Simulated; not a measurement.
# ZnWO6Sr2, PBE: a self-consistent calculation at fixed positions

Program: an electronic-structure code (development build), plane waves with its own PAW datasets. The cell is strained, with displaced atoms. It was generated, and needn't be a real material.

## Input

Lengths are in Å, energies in eV and positions fractional. Keys for the starting density, mixing and convergence are left out.

```yaml
crystal:
  lattice:
    - [0.012661, 4.01644, 4.000681]
    - [3.987173, 0.011884, 4.001458]
    - [3.962761, 3.992804, 0.036297]
  atoms:
    - { symbol: Zn, position: [0.498889, 0.507274, 0.49128] }
    - { symbol: W, position: [0.998703, 0.011249, 0.993466] }
    - { symbol: O, position: [0.719342, 0.280231, 0.273486] }
    - { symbol: O, position: [0.278141, 0.722057, 0.264008] }
    - { symbol: O, position: [0.27624, 0.732935, 0.723274] }
    - { symbol: O, position: [0.730169, 0.272664, 0.727807] }
    - { symbol: O, position: [0.263896, 0.27528, 0.730062] }
    - { symbol: O, position: [0.724282, 0.717486, 0.286506] }
    - { symbol: Sr, position: [0.248273, 0.247606, 0.253188] }
    - { symbol: Sr, position: [0.739794, 0.755827, 0.747018] }
kpoints:
  mp_grid: { grid: [4, 4, 4], shift: [0.5, 0.0, 0.5] }
magnetization:
  spin_polarized: false
scf:
  occupations: { method: fermi_dirac, width: 0.1458 }
  lower_state_search: "off"
hamiltonian:
  pseudopotentials: { kind: paw }
  xc: pbe
basis:
  ecutwfc: 420
```

## Result

- Free energy: -24199.2740 eV per cell, -2419.9274 eV per atom (its zero depends on the PAW datasets)
- Energy extrapolated to zero smearing: -24199.2096 eV per cell
- Valence electrons: 82
- k-points at the start of the run: 32
- Spin: not polarised

Electrons near each atom are the smooth valence density's integral over a sphere (radii in Å: Zn 1.40, W 1.40, O 0.95, Sr 1.40). The spheres may overlap, only waves up to 11 Å⁻¹ are summed, and the values aren't ionic charges.

| Atom | Electrons |
|---|---|
| Zn 1 | 14.15 |
| W 2 | 12.08 |
| O 3 | 5.69 |
| O 4 | 5.67 |
| O 5 | 5.66 |
| O 6 | 5.65 |
| O 7 | 5.66 |
| O 8 | 5.69 |
| Sr 9 | 8.02 |
| Sr 10 | 8.02 |

Long-wave Fourier components of the smooth valence density, as its integral over the cell times exp(-iG·r), in electrons:

| h k l | d, Å | Re | Im |
|---|---|---|---|
| 1 1 1 | 4.623 | -3.48 | -0.35 |
| 0 1 0 | 4.605 | -4.80 | -0.20 |
| 1 0 0 | 4.603 | -5.12 | -0.03 |
| 0 0 1 | 4.567 | -4.97 | -0.13 |
| 1 0 1 | 3.998 | 17.1 | 0.68 |
| 1 1 0 | 3.983 | 17.2 | -2.25 |
| 0 1 1 | 3.969 | 17.2 | 0.40 |
| 2 1 1 | 2.834 | 15.2 | 0.33 |
| 1 2 1 | 2.824 | 15.4 | -0.21 |
| 1 -1 0 | 2.821 | 15.4 | 1.40 |
| 1 1 2 | 2.812 | 15.1 | 0.25 |
| 0 1 -1 | 2.809 | 15.3 | -2.62 |
| 1 0 -1 | 2.798 | 15.3 | -1.49 |
| 2 1 2 | 2.415 | -1.09 | -0.40 |

This state isn't known to be the ground state.
